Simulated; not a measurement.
# Mn2I4, a composed functional: a self-consistent calculation at fixed positions

Program: an electronic-structure code (development build), plane waves with its own PAW datasets. The cell is a slab in vacuum. It was generated, and needn't be a real material.

## Input

Lengths are in Å, energies in eV and positions fractional. Keys for the starting density, mixing and convergence are left out.

```yaml
crystal:
  lattice:
    - [4.187499, 0.0, 0.0]
    - [0.042027, 6.842926, 0.0]
    - [0.0, 0.0, 23.16716295]
  atoms:
    - { symbol: Mn, position: [0.745066, 0.999406, 0.41690357] }
    - { symbol: Mn, position: [0.269494, 0.978085, 0.58140036] }
    - { symbol: I, position: [0.279957, 0.235001, 0.46985118] }
    - { symbol: I, position: [0.748716, 0.24826, 0.63310139] }
    - { symbol: I, position: [0.266441, 0.775314, 0.36689862] }
    - { symbol: I, position: [0.74453, 0.736375, 0.52353147] }
kpoints:
  mp_grid: { grid: [4, 3, 1], shift: [0.0, 0.0, 0.0] }
magnetization:
  spin_polarized: false
scf:
  occupations: { method: fermi_dirac }
  lower_state_search: "off"
hamiltonian:
  pseudopotentials: { kind: paw }
  xc: { exchange: r2scan, correlation: pbe }
efield:
  axis: 3
  dipole_correction: true
  amplitude: 0.025
basis:
  ecutwfc: 500
```

## Result

- Free energy: -37913.0933 eV per cell, -6318.8489 eV per atom (its zero depends on the PAW datasets)
- Energy extrapolated to zero smearing: -37912.8672 eV per cell
- Valence electrons: 98
- k-points at the start of the run: 7
- Spin: not polarised

Electrons near each atom are the smooth valence density's integral over a sphere (radii in Å: Mn 1.40, I 1.40). The spheres may overlap, only waves up to 11 Å⁻¹ are summed, and the values aren't ionic charges.

| Atom | Electrons |
|---|---|
| Mn 1 | 13.82 |
| Mn 2 | 13.67 |
| I 3 | 15.05 |
| I 4 | 15.03 |
| I 5 | 15.07 |
| I 6 | 15.03 |

Long-wave Fourier components of the smooth valence density, as its integral over the cell times exp(-iG·r), in electrons:

| h k l | d, Å | Re | Im |
|---|---|---|---|
| 0 0 1 | 23.167 | -81.6 | -0.82 |
| 0 0 2 | 11.584 | 42.3 | 1.44 |
| 0 0 3 | 7.722 | -2.70 | -1.71 |
| 0 1 0 | 6.843 | 29.9 | 1.70 |
| 0 1 1 | 6.563 | -8.89 | -3.93 |
| 0 1 -1 | 6.563 | -41.8 | 0.67 |
| 0 1 2 | 5.892 | -4.57 | 4.70 |
| 0 1 -2 | 5.892 | 31.4 | -1.87 |
| 0 0 4 | 5.792 | -18.3 | 1.62 |
| 0 1 3 | 5.122 | 2.65 | -3.68 |
| 0 1 -3 | 5.122 | -0.06 | 1.50 |
| 0 0 5 | 4.633 | 17.1 | -1.27 |
| 0 1 4 | 4.421 | 9.19 | 1.73 |
| 0 1 -4 | 4.421 | -36.7 | -0.20 |

This state isn't known to be the ground state.
